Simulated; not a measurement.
# F4V2, r2SCAN: a self-consistent calculation at fixed positions

Program: an electronic-structure code (development build), plane waves with its own PAW datasets. The cell matches entry 1536149 of the Crystallography Open Database, at 0.984 times its volume per atom.

## Input

Lengths are in Å, energies in eV and positions fractional. Keys for the starting density, mixing and convergence are left out.

```yaml
crystal:
  lattice:
    - [4.77762783, 0.0, 0.0]
    - [0.0, 4.77762783, 0.0]
    - [0.0, 0.0, 3.2179109]
  atoms:
    - { symbol: F, position: [0.305, 0.305, 0.0] }
    - { symbol: F, position: [0.195, 0.805, 0.5] }
    - { symbol: F, position: [0.695, 0.695, 0.0] }
    - { symbol: F, position: [0.805, 0.195, 0.5] }
    - { symbol: V, position: [0.0, 0.0, 0.0] }
    - { symbol: V, position: [0.5, 0.5, 0.5] }
kpoints:
  mp_grid: { grid: [4, 4, 6], shift: [0.0, 0.0, 0.0] }
magnetization:
  spin_polarized: true
scf:
  occupations: { method: fermi_dirac }
hamiltonian:
  pseudopotentials: { kind: paw }
  xc: r2scan
basis:
  ecutwfc: 500
```

## Result

- Free energy: -9079.7873 eV per cell, -1513.2979 eV per atom (its zero depends on the PAW datasets)
- Energy extrapolated to zero smearing: -9079.7873 eV per cell
- Valence electrons: 54
- k-points at the start of the run: 24
- Spin: collinear
- Total spin moment of the cell: about 6.0 μB

Electrons near each atom are the smooth valence density's integral over a sphere (radii in Å: F 0.96, V 1.40). The spheres may overlap, only waves up to 11 Å⁻¹ are summed, and the values aren't ionic charges. The spin moments are the program's own, from other spheres that don't overlap.

| Atom | Electrons | Spin moment, μB |
|---|---|---|
| F 1 | 6.79 | 0.04 |
| F 2 | 6.79 | 0.04 |
| F 3 | 6.79 | 0.04 |
| F 4 | 6.79 | 0.04 |
| V 5 | 12.29 | 2.27 |
| V 6 | 12.29 | 2.27 |

Long-wave Fourier components of the smooth valence density, as its integral over the cell times exp(-iG·r), in electrons:

| h k l | d, Å | Re | Im |
|---|---|---|---|
| 1 1 0 | 3.378 | 20.6 | 0.00 |
| 1 -1 0 | 3.378 | 20.6 | 0.00 |
| 0 1 1 | 2.669 | 8.51 | 0.00 |
| 0 1 -1 | 2.669 | 8.51 | 0.00 |
| 1 0 1 | 2.669 | 8.51 | 0.00 |
| 1 0 -1 | 2.669 | 8.51 | 0.00 |
| 0 2 0 | 2.389 | -0.46 | 0.00 |
| 2 0 0 | 2.389 | -0.46 | 0.00 |
| 1 1 1 | 2.330 | -16.4 | 0.00 |
| 1 1 -1 | 2.330 | -16.4 | 0.00 |
| 1 -1 1 | 2.330 | 16.4 | 0.00 |
| 1 -1 -1 | 2.330 | 16.4 | 0.00 |
| 1 2 0 | 2.137 | 10.3 | 0.00 |
| 1 -2 0 | 2.137 | -10.3 | 0.00 |

This state isn't known to be the ground state.
